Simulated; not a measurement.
# SrBi2As6, a composed functional: a self-consistent calculation at fixed positions

Program: an electronic-structure code (development build), plane waves with its own PAW datasets. The cell is a known structure type with other elements put in, then strained and with its atoms displaced. It was generated, and needn't be a real material.

## Input

Lengths are in Å, energies in eV and positions fractional. Keys for the starting density, mixing and convergence are left out.

```yaml
crystal:
  lattice:
    - [3.215891, 5.485416, -0.011551]
    - [-3.110282, 5.424443, -0.023395]
    - [0.011416, -0.019446, 6.091687]
  atoms:
    - { symbol: Sr, position: [0.990375, 0.002687, 0.012236] }
    - { symbol: Bi, position: [0.334146, 0.352364, 0.495236] }
    - { symbol: Bi, position: [0.671893, 0.672668, 0.491287] }
    - { symbol: As, position: [0.615289, 0.365095, 0.271968] }
    - { symbol: As, position: [0.00429, 0.62185, 0.291802] }
    - { symbol: As, position: [0.381836, 0.994869, 0.271607] }
    - { symbol: As, position: [0.964517, 0.397961, 0.73565] }
    - { symbol: As, position: [0.376662, 0.652687, 0.732631] }
    - { symbol: As, position: [0.647628, 0.989587, 0.736743] }
kpoints:
  mp_grid: { grid: [3, 4, 3], shift: [0.0, 0.0, 0.0] }
magnetization:
  spin_polarized: false
scf:
  occupations: { method: fermi_dirac }
  lower_state_search: "off"
hamiltonian:
  pseudopotentials: { kind: paw }
  xc: { exchange: pbe, correlation: lda }
basis:
  ecutwfc: 420
```

## Result

- Free energy: -57918.4817 eV per cell, -6435.3869 eV per atom (its zero depends on the PAW datasets)
- Energy extrapolated to zero smearing: -57918.3580 eV per cell
- Valence electrons: 130
- k-points at the start of the run: 19
- Spin: not polarised

Electrons near each atom are the smooth valence density's integral over a sphere (radii in Å: Sr 1.40, Bi 1.40, As 1.40). The spheres may overlap, only waves up to 11 Å⁻¹ are summed, and the values aren't ionic charges.

| Atom | Electrons |
|---|---|
| Sr 1 | 8.25 |
| Bi 2 | 13.59 |
| Bi 3 | 13.74 |
| As 4 | 14.47 |
| As 5 | 14.59 |
| As 6 | 14.34 |
| As 7 | 14.27 |
| As 8 | 14.28 |
| As 9 | 14.25 |

Long-wave Fourier components of the smooth valence density, as its integral over the cell times exp(-iG·r), in electrons:

| h k l | d, Å | Re | Im |
|---|---|---|---|
| 0 0 1 | 6.092 | -27.9 | -1.16 |
| 1 0 0 | 5.518 | -14.9 | 4.40 |
| 1 1 0 | 5.454 | -13.4 | 0.82 |
| 0 1 0 | 5.426 | -15.1 | 4.29 |
| 1 0 1 | 4.090 | 11.9 | 2.12 |
| 1 0 -1 | 4.090 | 20.0 | -1.76 |
| 1 1 -1 | 4.077 | 14.2 | -2.62 |
| 0 1 -1 | 4.065 | 23.0 | -2.22 |
| 1 1 1 | 4.050 | 21.0 | -0.71 |
| 0 1 1 | 4.039 | 15.6 | -2.53 |
| 2 1 0 | 3.179 | -9.61 | -2.63 |
| 1 -1 0 | 3.163 | -11.2 | 0.31 |
| 1 2 0 | 3.126 | -2.73 | -2.03 |
| 0 0 2 | 3.046 | -37.7 | 5.53 |

This state isn't known to be the ground state.
